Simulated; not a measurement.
# H3CaNi, a composed functional: a self-consistent calculation at fixed positions

Program: an electronic-structure code (development build), plane waves with its own PAW datasets. The cell is strained, with displaced atoms. It was generated, and needn't be a real material.

## Input

Lengths are in Å, energies in eV and positions fractional. Keys for the starting density, mixing and convergence are left out.

```yaml
crystal:
  lattice:
    - [3.503718, -0.017648, 0.012403]
    - [-0.017648, 3.56474, -0.008469]
    - [0.012403, -0.008469, 3.539805]
  atoms:
    - { symbol: H, position: [0.510683, 0.024946, 0.994343] }
    - { symbol: H, position: [0.003098, 0.514307, 0.007405] }
    - { symbol: H, position: [0.00175, 0.993249, 0.504033] }
    - { symbol: Ca, position: [0.502874, 0.506711, 0.495625] }
    - { symbol: Ni, position: [0.015332, 0.012647, 0.988471] }
kpoints:
  mp_grid: { grid: [5, 5, 5], shift: [0.0, 0.0, 0.0] }
magnetization:
  spin_polarized: false
scf:
  occupations: { method: tetrahedron }
  lower_state_search: "off"
hamiltonian:
  pseudopotentials: { kind: paw }
  xc: { exchange: { rpw86: 0.76, slater: 0.24 }, correlation: pbe }
basis:
  ecutwfc: 420
```

## Result

- Free energy: -7702.6116 eV per cell, -1540.5223 eV per atom (its zero depends on the PAW datasets)
- Valence electrons: 31
- k-points at the start of the run: 63
- Spin: not polarised

Electrons near each atom are the smooth valence density's integral over a sphere (radii in Å: H 0.66, Ca 1.40, Ni 1.38). The spheres may overlap, only waves up to 11 Å⁻¹ are summed, and the values aren't ionic charges.

| Atom | Electrons |
|---|---|
| H 1 | 0.68 |
| H 2 | 0.68 |
| H 3 | 0.68 |
| Ca 4 | 8.58 |
| Ni 5 | 17.96 |

Long-wave Fourier components of the smooth valence density, as its integral over the cell times exp(-iG·r), in electrons:

| h k l | d, Å | Re | Im |
|---|---|---|---|
| 0 1 0 | 3.565 | 8.99 | -0.92 |
| 0 0 1 | 3.540 | 8.99 | 0.90 |
| 1 0 0 | 3.503 | 8.95 | -1.27 |
| 0 1 -1 | 2.518 | 16.4 | -2.34 |
| 1 -1 0 | 2.511 | 16.5 | -0.23 |
| 0 1 1 | 2.506 | 16.5 | -0.15 |
| 1 0 1 | 2.499 | 16.5 | -0.25 |
| 1 1 0 | 2.486 | 16.2 | -2.22 |
| 1 0 -1 | 2.481 | 16.2 | -2.22 |
| 1 -1 1 | 2.056 | 5.55 | 0.37 |
| 1 -1 -1 | 2.040 | 5.51 | -1.01 |
| 1 1 1 | 2.036 | 5.50 | -0.81 |
| 1 1 -1 | 2.033 | 5.25 | -2.17 |
| 0 2 0 | 1.782 | 13.3 | -1.88 |

This state isn't known to be the ground state.
